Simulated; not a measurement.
# Ag2K3F8, PBE: a self-consistent calculation at fixed positions

Program: an electronic-structure code (development build), plane waves with its own PAW datasets. The cell is a crystal's, with a point defect. It was generated, and needn't be a real material.

## Input

Lengths are in Å, energies in eV and positions fractional. Keys for the starting density, mixing and convergence are left out.

```yaml
crystal:
  lattice:
    - [6.269819, -0.024954, -0.02479]
    - [3.160405, -6.418673, -0.06165]
    - [0.025809, -0.050191, -6.637656]
  atoms:
    - { symbol: Ag, position: [0.497016, 0.003175, 0.495029] }
    - { symbol: Ag, position: [0.001335, 0.999765, 0.993467] }
    - { symbol: K, position: [0.140756, 0.712731, 0.484801] }
    - { symbol: K, position: [0.8619, 0.283976, 0.521651] }
    - { symbol: K, position: [0.643719, 0.714651, 0.020589] }
    - { symbol: F, position: [0.665451, 0.675058, 0.422835] }
    - { symbol: F, position: [0.837943, 0.320992, 0.927118] }
    - { symbol: F, position: [0.339451, 0.32406, 0.573083] }
    - { symbol: F, position: [0.163624, 0.672757, 0.071723] }
    - { symbol: F, position: [0.272875, 0.956408, 0.755375] }
    - { symbol: F, position: [0.208528, 0.063067, 0.252675] }
    - { symbol: F, position: [0.726024, 0.053996, 0.247929] }
    - { symbol: F, position: [0.773956, 0.945668, 0.747747] }
kpoints:
  mp_grid: { grid: [3, 3, 3], shift: [0.5, 0.5, 0.0] }
magnetization:
  spin_polarized: true
scf:
  occupations: { method: fermi_dirac }
hamiltonian:
  pseudopotentials: { kind: paw }
  xc: pbe
total_charge: 1
basis:
  ecutwfc: 420
```

## Result

- Free energy: -26264.3695 eV per cell, -2020.3361 eV per atom (its zero depends on the PAW datasets)
- Energy extrapolated to zero smearing: -26264.2917 eV per cell
- Valence electrons: 120
- k-points at the start of the run: 14
- Spin: collinear, with every site's spin moment under 0.01 μB

Electrons near each atom are the smooth valence density's integral over a sphere (radii in Å: Ag 1.40, K 1.40, F 0.96). The spheres may overlap, only waves up to 11 Å⁻¹ are summed, and the values aren't ionic charges.

| Atom | Electrons |
|---|---|
| Ag 1 | 17.64 |
| Ag 2 | 17.66 |
| K 3 | 7.80 |
| K 4 | 7.81 |
| K 5 | 7.80 |
| F 6 | 6.59 |
| F 7 | 6.57 |
| F 8 | 6.56 |
| F 9 | 6.54 |
| F 10 | 6.58 |
| F 11 | 6.56 |
| F 12 | 6.56 |
| F 13 | 6.57 |

Long-wave Fourier components of the smooth valence density, as its integral over the cell times exp(-iG·r), in electrons:

| h k l | d, Å | Re | Im |
|---|---|---|---|
| 0 0 1 | 6.637 | -7.30 | -0.63 |
| 0 1 0 | 6.405 | 41.9 | 6.03 |
| 1 1 0 | 5.649 | 4.14 | -5.58 |
| 1 0 0 | 5.614 | 5.50 | 5.33 |
| 0 1 1 | 4.644 | 5.66 | 7.51 |
| 0 1 -1 | 4.574 | -2.62 | 6.04 |
| 1 1 1 | 4.331 | 30.4 | -3.96 |
| 1 0 1 | 4.287 | 29.1 | 6.22 |
| 1 0 -1 | 4.286 | 29.4 | 3.84 |
| 1 1 -1 | 4.273 | 29.6 | -6.51 |
| 1 2 0 | 3.542 | -5.95 | -3.31 |
| 1 -1 0 | 3.517 | -3.75 | 2.40 |
| 0 0 2 | 3.318 | 33.3 | 0.63 |
| 0 2 0 | 3.203 | 15.3 | -4.22 |

This state isn't known to be the ground state.
